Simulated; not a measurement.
# Si6N8, r2SCAN: a self-consistent calculation at fixed positions

Program: an electronic-structure code (development build), plane waves with its own PAW datasets. The cell matches entry 2102552 of the Crystallography Open Database, at 1.047 times its volume per atom.

## Input

Lengths are in Å, energies in eV and positions fractional. Keys for the starting density, mixing and convergence are left out.

```yaml
crystal:
  lattice:
    - [7.71792958, 0.0, 0.0]
    - [-3.85896479, 6.68392094, 0.0]
    - [0.0, 0.0, 2.95061174]
  atoms:
    - { symbol: Si, position: [0.76848, 0.17457, 0.25] }
    - { symbol: Si, position: [0.59391, 0.76848, 0.75] }
    - { symbol: Si, position: [0.82543, 0.59391, 0.25] }
    - { symbol: Si, position: [0.23152, 0.82543, 0.75] }
    - { symbol: Si, position: [0.40609, 0.23152, 0.25] }
    - { symbol: Si, position: [0.17457, 0.40609, 0.75] }
    - { symbol: "N", position: [0.03049, 0.33026, 0.25] }
    - { symbol: "N", position: [0.70023, 0.03049, 0.75] }
    - { symbol: "N", position: [0.66974, 0.70023, 0.25] }
    - { symbol: "N", position: [0.96951, 0.66974, 0.75] }
    - { symbol: "N", position: [0.29977, 0.96951, 0.25] }
    - { symbol: "N", position: [0.33026, 0.29977, 0.75] }
    - { symbol: "N", position: [0.66666, 0.33333, 0.25] }
    - { symbol: "N", position: [0.33333, 0.66666, 0.75] }
kpoints:
  mp_grid: { grid: [3, 3, 6], shift: [0.0, 0.0, 0.5] }
magnetization:
  spin_polarized: false
scf:
  occupations: { method: fermi_dirac }
  lower_state_search: "off"
hamiltonian:
  pseudopotentials: { kind: paw }
  xc: r2scan
basis:
  ecutwfc: 500
```

## Result

- Free energy: -6930.6200 eV per cell, -495.0443 eV per atom (its zero depends on the PAW datasets)
- Energy extrapolated to zero smearing: -6930.6200 eV per cell
- Valence electrons: 64
- k-points at the start of the run: 9
- Spin: not polarised

Electrons near each atom are the smooth valence density's integral over a sphere (radii in Å: Si 1.40, N 1.02). The spheres may overlap, only waves up to 11 Å⁻¹ are summed, and the values aren't ionic charges.

| Atom | Electrons |
|---|---|
| Si 1 | 5.36 |
| Si 2 | 5.36 |
| Si 3 | 5.36 |
| Si 4 | 5.36 |
| Si 5 | 5.36 |
| Si 6 | 5.36 |
| N 7 | 5.32 |
| N 8 | 5.32 |
| N 9 | 5.32 |
| N 10 | 5.32 |
| N 11 | 5.32 |
| N 12 | 5.32 |
| N 13 | 5.34 |
| N 14 | 5.34 |

Long-wave Fourier components of the smooth valence density, as its integral over the cell times exp(-iG·r), in electrons:

| h k l | d, Å | Re | Im |
|---|---|---|---|
| 0 1 0 | 6.684 | -4.41 | 0.00 |
| 1 0 0 | 6.684 | -4.41 | 0.00 |
| 1 -1 0 | 6.684 | -4.41 | 0.00 |
| 1 1 0 | 3.859 | -5.41 | 0.00 |
| 1 -2 0 | 3.859 | -5.41 | 0.00 |
| 2 -1 0 | 3.859 | -5.41 | 0.00 |
| 0 2 0 | 3.342 | -9.82 | 0.00 |
| 2 0 0 | 3.342 | -9.82 | 0.00 |
| 2 -2 0 | 3.342 | -9.82 | 0.00 |
| 0 1 1 | 2.699 | -5.64 | 0.00 |
| 0 1 -1 | 2.699 | 5.64 | 0.00 |
| 1 0 1 | 2.699 | 5.64 | 0.00 |
| 1 0 -1 | 2.699 | -5.64 | 0.00 |
| 1 -1 1 | 2.699 | -5.64 | 0.00 |

This state isn't known to be the ground state.
